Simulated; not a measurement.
# LaBPd2Ru2, HSE06: a self-consistent calculation at fixed positions

Program: an electronic-structure code (development build), plane waves with its own PAW datasets. The cell is a known structure type with other elements put in, then strained and with its atoms displaced. It was generated, and needn't be a real material.

## Input

Lengths are in Å, energies in eV and positions fractional. Keys for the starting density, mixing and convergence are left out.

```yaml
crystal:
  lattice:
    - [4.139435, 0.105592, 0.006448]
    - [0.105592, 4.10736, 0.07172]
    - [0.00867, 0.096433, 5.440426]
  atoms:
    - { symbol: La, position: [0.991875, 0.994661, 0.512392] }
    - { symbol: B, position: [0.018231, 0.002003, 0.991369] }
    - { symbol: Pd, position: [0.519076, 0.502052, 0.253095] }
    - { symbol: Pd, position: [0.500368, 0.495082, 0.764296] }
    - { symbol: Ru, position: [0.004161, 0.504989, 0.980323] }
    - { symbol: Ru, position: [0.505174, 0.009295, 0.011] }
kpoints:
  mp_grid: { grid: [3, 3, 2], shift: [0, 0, 0] }
magnetization:
  spin_polarized: false
scf:
  occupations: { method: fermi_dirac }
hamiltonian:
  pseudopotentials: { kind: paw }
  xc: hse06
basis:
  ecutwfc: 420
```

## Result

The hybrid ran on the mesh above. Its free energy and density were then corrected to a 4×5×4 mesh, by adding the change that a PBE run showed between the two meshes.

- Free energy: -32121.1394 eV per cell, -5353.5232 eV per atom (its zero depends on the PAW datasets)
- Valence electrons: 82
- k-points at the start of the run: 10
- Spin: not polarised

Electrons near each atom are the smooth valence density's integral over a sphere (radii in Å: La 1.40, B 1.15, Pd 1.40, Ru 1.40). The spheres may overlap, only waves up to 11 Å⁻¹ are summed, and the values aren't ionic charges.

| Atom | Electrons |
|---|---|
| La 1 | 8.19 |
| B 2 | 3.35 |
| Pd 3 | 17.77 |
| Pd 4 | 17.94 |
| Ru 5 | 15.80 |
| Ru 6 | 15.78 |

Long-wave Fourier components of the smooth valence density, as its integral over the cell times exp(-iG·r), in electrons:

| h k l | d, Å | Re | Im |
|---|---|---|---|
| 0 0 1 | 5.438 | 22.8 | 1.41 |
| 1 0 0 | 4.135 | -20.1 | 1.89 |
| 0 1 0 | 4.101 | -20.2 | -0.40 |
| 0 1 1 | 3.331 | -3.39 | -2.00 |
| 1 0 1 | 3.295 | -2.36 | 2.06 |
| 1 0 -1 | 3.289 | -5.37 | -2.83 |
| 0 1 -1 | 3.221 | -4.08 | 0.99 |
| 1 1 0 | 2.990 | 9.20 | 0.37 |
| 1 -1 0 | 2.840 | 8.74 | -1.94 |
| 0 0 2 | 2.719 | 0.07 | 2.91 |
| 1 1 1 | 2.650 | -19.9 | 0.76 |
| 1 1 -1 | 2.591 | -16.0 | 1.02 |
| 1 -1 -1 | 2.542 | -16.5 | -0.25 |
| 1 -1 1 | 2.494 | -17.6 | -0.59 |

This state isn't known to be the ground state.
